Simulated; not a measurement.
# O8LuRu4Ba2, r2SCAN: a self-consistent calculation at fixed positions

Program: an electronic-structure code (development build), plane waves with its own PAW datasets. The cell is a known structure type with other elements put in, at an estimated volume. It was generated, and needn't be a real material.

## Input

Lengths are in Å, energies in eV and positions fractional. Keys for the starting density, mixing and convergence are left out.

```yaml
crystal:
  lattice:
    - [-3.793535, 0.0, 0.0]
    - [0.0, -3.823479, 0.0]
    - [0.0, 1.91174, 13.44083]
  atoms:
    - { symbol: O, position: [0.0, 0.14528, 0.29056] }
    - { symbol: O, position: [0.0, 0.85472, 0.70944] }
    - { symbol: O, position: [0.0, 0.71819, 0.43638] }
    - { symbol: O, position: [0.0, 0.28181, 0.56362] }
    - { symbol: Lu, position: [0.5, 0.5, 0.0] }
    - { symbol: Ru, position: [0.0, 0.06155, 0.1231] }
    - { symbol: Ru, position: [0.0, 0.93845, 0.8769] }
    - { symbol: O, position: [0.5, 0.05248, 0.10496] }
    - { symbol: O, position: [0.5, 0.94752, 0.89504] }
    - { symbol: Ba, position: [0.5, 0.63485, 0.2697] }
    - { symbol: Ba, position: [0.5, 0.36515, 0.7303] }
    - { symbol: O, position: [0.0, 0.55227, 0.10454] }
    - { symbol: O, position: [0.0, 0.44773, 0.89546] }
    - { symbol: Ru, position: [0.0, 0.21299, 0.42598] }
    - { symbol: Ru, position: [0.0, 0.78701, 0.57402] }
kpoints:
  mp_grid: { grid: [5, 5, 2], shift: [0.0, 0.0, 0.0] }
magnetization:
  spin_polarized: false
scf:
  occupations: { method: fermi_dirac }
  lower_state_search: "off"
hamiltonian:
  pseudopotentials: { kind: paw }
  xc: r2scan
basis:
  ecutwfc: 500
```

## Result

- Free energy: -54785.8226 eV per cell, -3652.3882 eV per atom (its zero depends on the PAW datasets)
- Energy extrapolated to zero smearing: -54785.6268 eV per cell
- Valence electrons: 157
- k-points at the start of the run: 18
- Spin: not polarised

Electrons near each atom are the smooth valence density's integral over a sphere (radii in Å: O 0.95, Lu 1.40, Ru 1.40, Ba 1.40). The spheres may overlap, only waves up to 11 Å⁻¹ are summed, and the values aren't ionic charges.

| Atom | Electrons |
|---|---|
| O 1 | 5.81 |
| O 2 | 5.81 |
| O 3 | 5.92 |
| O 4 | 5.92 |
| Lu 5 | 22.98 |
| Ru 6 | 15.99 |
| Ru 7 | 15.99 |
| O 8 | 5.88 |
| O 9 | 5.88 |
| Ba 10 | 7.45 |
| Ba 11 | 7.45 |
| O 12 | 5.87 |
| O 13 | 5.87 |
| Ru 14 | 16.24 |
| Ru 15 | 16.24 |

Long-wave Fourier components of the smooth valence density, as its integral over the cell times exp(-iG·r), in electrons:

| h k l | d, Å | Re | Im |
|---|---|---|---|
| 0 0 1 | 13.441 | 21.4 | 0.00 |
| 0 0 2 | 6.720 | 29.1 | 0.00 |
| 0 0 3 | 4.480 | -1.26 | 0.00 |
| 1 0 0 | 3.793 | 36.4 | 0.00 |
| 0 1 0 | 3.785 | 4.96 | 0.00 |
| 0 1 -1 | 3.785 | 4.96 | 0.00 |
| 1 0 1 | 3.651 | -32.9 | 0.00 |
| 1 0 -1 | 3.651 | -32.9 | 0.00 |
| 0 1 1 | 3.517 | -20.3 | 0.00 |
| 0 1 -2 | 3.517 | -20.3 | 0.00 |
| 0 0 4 | 3.360 | -13.3 | 0.00 |
| 1 0 2 | 3.304 | 0.78 | 0.00 |
| 1 0 -2 | 3.304 | 0.78 | 0.00 |
| 0 1 2 | 3.116 | -11.8 | 0.00 |

This state isn't known to be the ground state.
